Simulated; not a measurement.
# Li4In4S8, r2SCAN: a self-consistent calculation at fixed positions

Program: an electronic-structure code (development build), plane waves with its own PAW datasets. The cell is strained, with displaced atoms. It was generated, and needn't be a real material.

## Input

Lengths are in Å, energies in eV and positions fractional. Keys for the starting density, mixing and convergence are left out.

```yaml
crystal:
  lattice:
    - [6.681301, 0.015368, 0.137268]
    - [0.016348, 6.591282, -0.025037]
    - [0.170684, -0.029265, 8.140832]
  atoms:
    - { symbol: Li, position: [0.576758, 0.095483, 0.392865] }
    - { symbol: Li, position: [0.570759, 0.585652, 0.113137] }
    - { symbol: Li, position: [0.077445, 0.904155, 0.614947] }
    - { symbol: Li, position: [0.076115, 0.408721, 0.885698] }
    - { symbol: In, position: [0.060826, 0.410344, 0.374825] }
    - { symbol: In, position: [0.055575, 0.923021, 0.124955] }
    - { symbol: In, position: [0.564231, 0.569048, 0.623285] }
    - { symbol: In, position: [0.561128, 0.080231, 0.868206] }
    - { symbol: S, position: [0.179452, 0.581743, 0.125831] }
    - { symbol: S, position: [0.183258, 0.081255, 0.380097] }
    - { symbol: S, position: [0.690666, 0.413452, 0.872712] }
    - { symbol: S, position: [0.684641, 0.91996, 0.625294] }
    - { symbol: S, position: [0.68319, 0.413092, 0.373582] }
    - { symbol: S, position: [0.684765, 0.930551, 0.12792] }
    - { symbol: S, position: [0.178048, 0.578217, 0.632046] }
    - { symbol: S, position: [0.181161, 0.085165, 0.877741] }
kpoints:
  mp_grid: { grid: [3, 3, 3], shift: [0.0, 0.5, 0.0] }
magnetization:
  spin_polarized: false
scf:
  occupations: { method: fermi_dirac }
  lower_state_search: "off"
hamiltonian:
  pseudopotentials: { kind: paw }
  xc: r2scan
basis:
  ecutwfc: 500
```

## Result

- Free energy: -30531.7033 eV per cell, -1908.2315 eV per atom (its zero depends on the PAW datasets)
- Energy extrapolated to zero smearing: -30531.7033 eV per cell
- Valence electrons: 112
- k-points at the start of the run: 14
- Spin: not polarised

Electrons near each atom are the smooth valence density's integral over a sphere (radii in Å: Li 1.40, In 1.40, S 1.32). The spheres may overlap, only waves up to 11 Å⁻¹ are summed, and the values aren't ionic charges.

| Atom | Electrons |
|---|---|
| Li 1 | 2.97 |
| Li 2 | 2.78 |
| Li 3 | 2.92 |
| Li 4 | 2.97 |
| In 5 | 11.57 |
| In 6 | 11.56 |
| In 7 | 11.53 |
| In 8 | 11.58 |
| S 9 | 5.44 |
| S 10 | 5.46 |
| S 11 | 5.44 |
| S 12 | 5.45 |
| S 13 | 5.44 |
| S 14 | 5.38 |
| S 15 | 5.37 |
| S 16 | 5.42 |

Long-wave Fourier components of the smooth valence density, as the integral over the cell of the density times exp(-iG·r), in electrons:

| h k l | d, Å | Re | Im |
|---|---|---|---|
| 0 0 1 | 8.135 | -0.48 | 0.54 |
| 1 0 0 | 6.677 | 0.84 | 0.77 |
| 0 1 0 | 6.591 | 0.24 | -2.41 |
| 1 0 1 | 5.270 | -7.41 | -22.0 |
| 0 1 -1 | 5.140 | 19.3 | 1.09 |
| 0 1 1 | 5.103 | 19.2 | 0.26 |
| 1 0 -1 | 5.059 | 8.61 | 21.2 |
| 1 1 0 | 4.702 | 0.60 | 0.51 |
| 1 -1 0 | 4.679 | 0.06 | -0.18 |
| 1 -1 1 | 4.118 | -2.18 | -8.77 |
| 1 1 1 | 4.114 | 2.50 | 8.50 |
| 0 0 2 | 4.068 | 0.40 | -0.05 |
| 1 1 -1 | 4.030 | 3.58 | 9.22 |
| 1 -1 -1 | 3.997 | -4.07 | -6.85 |

This state isn't known to be the ground state.
